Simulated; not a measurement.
# Pd4Dy2, a composed functional: a self-consistent calculation at fixed positions

Program: an electronic-structure code (development build), plane waves with its own PAW datasets. The cell is a known structure type with other elements put in, then strained and with its atoms displaced. It was generated, and needn't be a real material.

## Input

Lengths are in Å, energies in eV and positions fractional. Keys for the starting density, mixing and convergence are left out.

```yaml
crystal:
  lattice:
    - [0.002565, 3.720925, 3.719551]
    - [3.72824, -0.001274, 3.723391]
    - [3.722551, 3.719076, 0.004414]
  atoms:
    - { symbol: Pd, position: [0.615737, 0.616035, 0.626992] }
    - { symbol: Pd, position: [0.136675, 0.604886, 0.666612] }
    - { symbol: Pd, position: [0.656867, 0.578152, 0.115995] }
    - { symbol: Pd, position: [0.605606, 0.109942, 0.61001] }
    - { symbol: Dy, position: [0.955874, 0.032616, 0.04587] }
    - { symbol: Dy, position: [0.284197, 0.237317, 0.240367] }
kpoints:
  mp_grid: { grid: [4, 4, 4], shift: [0.0, 0.0, 0.0] }
magnetization:
  spin_polarized: false
scf:
  occupations: { method: fermi_dirac }
  lower_state_search: "off"
hamiltonian:
  pseudopotentials: { kind: paw }
  xc: { exchange: { pbe: 0.24, slater: 0.76 }, correlation: lda }
basis:
  ecutwfc: 420
```

## Result

- Free energy: -48469.0674 eV per cell, -8078.1779 eV per atom (its zero depends on the PAW datasets)
- Energy extrapolated to zero smearing: -48468.2908 eV per cell
- Valence electrons: 112
- k-points at the start of the run: 36
- Spin: not polarised

Electrons near each atom are the smooth valence density's integral over a sphere (radii in Å: Pd 1.40, Dy 1.40). The spheres may overlap, only waves up to 11 Å⁻¹ are summed, and the values aren't ionic charges.

| Atom | Electrons |
|---|---|
| Pd 1 | 17.62 |
| Pd 2 | 17.63 |
| Pd 3 | 17.68 |
| Pd 4 | 17.64 |
| Dy 5 | 18.13 |
| Dy 6 | 18.08 |

Long-wave Fourier components of the smooth valence density, as its integral over the cell times exp(-iG·r), in electrons:

| h k l | d, Å | Re | Im |
|---|---|---|---|
| 0 1 0 | 4.301 | -7.35 | -2.63 |
| 1 1 1 | 4.299 | -1.77 | -9.00 |
| 1 0 0 | 4.295 | -9.07 | 8.70 |
| 0 0 1 | 4.292 | -1.82 | 2.48 |
| 0 1 1 | 3.724 | -10.0 | -9.86 |
| 1 0 1 | 3.721 | 10.1 | 1.53 |
| 1 1 0 | 3.719 | -0.70 | 2.84 |
| 1 2 1 | 2.635 | 21.8 | -6.76 |
| 1 -1 0 | 2.633 | 20.0 | -1.14 |
| 1 1 2 | 2.631 | 19.7 | -9.38 |
| 2 1 1 | 2.631 | 21.9 | 2.51 |
| 0 1 -1 | 2.630 | 22.3 | 3.34 |
| 1 0 -1 | 2.629 | 21.1 | 4.71 |
| 0 2 1 | 2.247 | 20.0 | 15.2 |

This state isn't known to be the ground state.
